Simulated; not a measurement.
# Ti2Cl2O2, PBE0: a self-consistent calculation at fixed positions

Program: an electronic-structure code (development build), plane waves with its own PAW datasets. The cell is a known structure type with other elements put in, at an estimated volume. It was generated, and needn't be a real material.

## Input

Lengths are in Å, energies in eV and positions fractional. Keys for the starting density, mixing and convergence are left out.

```yaml
crystal:
  lattice:
    - [3.811543, 0.0, 0.0]
    - [0.0, 7.775547, 0.0]
    - [0.0, 0.0, 3.354157]
  atoms:
    - { symbol: Ti, position: [0.0, 0.097, 0.5], spin: 1.0 }
    - { symbol: Ti, position: [0.5, 0.903, 0.0], spin: -1.0 }
    - { symbol: Cl, position: [0.0, 0.305, 0.0] }
    - { symbol: Cl, position: [0.5, 0.695, 0.5] }
    - { symbol: O, position: [0.0, 0.917, 0.0] }
    - { symbol: O, position: [0.5, 0.083, 0.5] }
kpoints:
  mp_grid: { grid: [5, 3, 5], shift: [0, 0, 0] }
magnetization:
  spin_polarized: true
scf:
  occupations: { method: fermi_dirac }
hamiltonian:
  pseudopotentials: { kind: paw }
  xc: pbe0
basis:
  ecutwfc: 420
```

## Result

- Free energy: -8303.3085 eV per cell, -1383.8848 eV per atom (its zero depends on the PAW datasets)
- Energy extrapolated to zero smearing: -8303.3085 eV per cell
- Valence electrons: 50
- k-points at the start of the run: 18
- Spin: collinear
- Total spin moment of the cell: about 0.0 μB

Electrons near each atom are the smooth valence density's integral over a sphere (radii in Å: Ti 1.40, Cl 1.28, O 0.95). The spheres may overlap, only waves up to 11 Å⁻¹ are summed, and the values aren't ionic charges. The spin moments are the program's own, from other spheres that don't overlap.

| Atom | Electrons | Spin moment, μB |
|---|---|---|
| Ti 1 | 11.63 | 0.66 |
| Ti 2 | 11.63 | -0.66 |
| Cl 3 | 6.35 | 0.01 |
| Cl 4 | 6.35 | -0.01 |
| O 5 | 5.84 | 0.04 |
| O 6 | 5.84 | -0.04 |

Long-wave Fourier components of the smooth valence density, as its integral over the cell times exp(-iG·r), in electrons:

| h k l | d, Å | Re | Im |
|---|---|---|---|
| 0 1 0 | 7.776 | 23.4 | 0.00 |
| 0 2 0 | 3.888 | 3.72 | 0.00 |
| 1 1 0 | 3.422 | 0.00 | -12.0 |
| 1 -1 0 | 3.422 | 0.00 | 12.0 |
| 0 1 1 | 3.080 | 0.00 | 6.03 |
| 0 1 -1 | 3.080 | 0.00 | 6.03 |
| 1 2 0 | 2.722 | 0.00 | -1.61 |
| 1 -2 0 | 2.722 | 0.00 | 1.61 |
| 0 3 0 | 2.592 | 1.47 | 0.00 |
| 0 2 1 | 2.540 | 0.00 | 21.9 |
| 0 2 -1 | 2.540 | 0.00 | 21.9 |
| 1 0 1 | 2.518 | 0.68 | 0.00 |
| 1 0 -1 | 2.518 | 0.68 | 0.00 |
| 1 1 1 | 2.396 | -4.71 | 0.00 |

This state isn't known to be the ground state. A hybrid can settle in a wrong state on a partly filled d or f shell, so these values are doubtful.
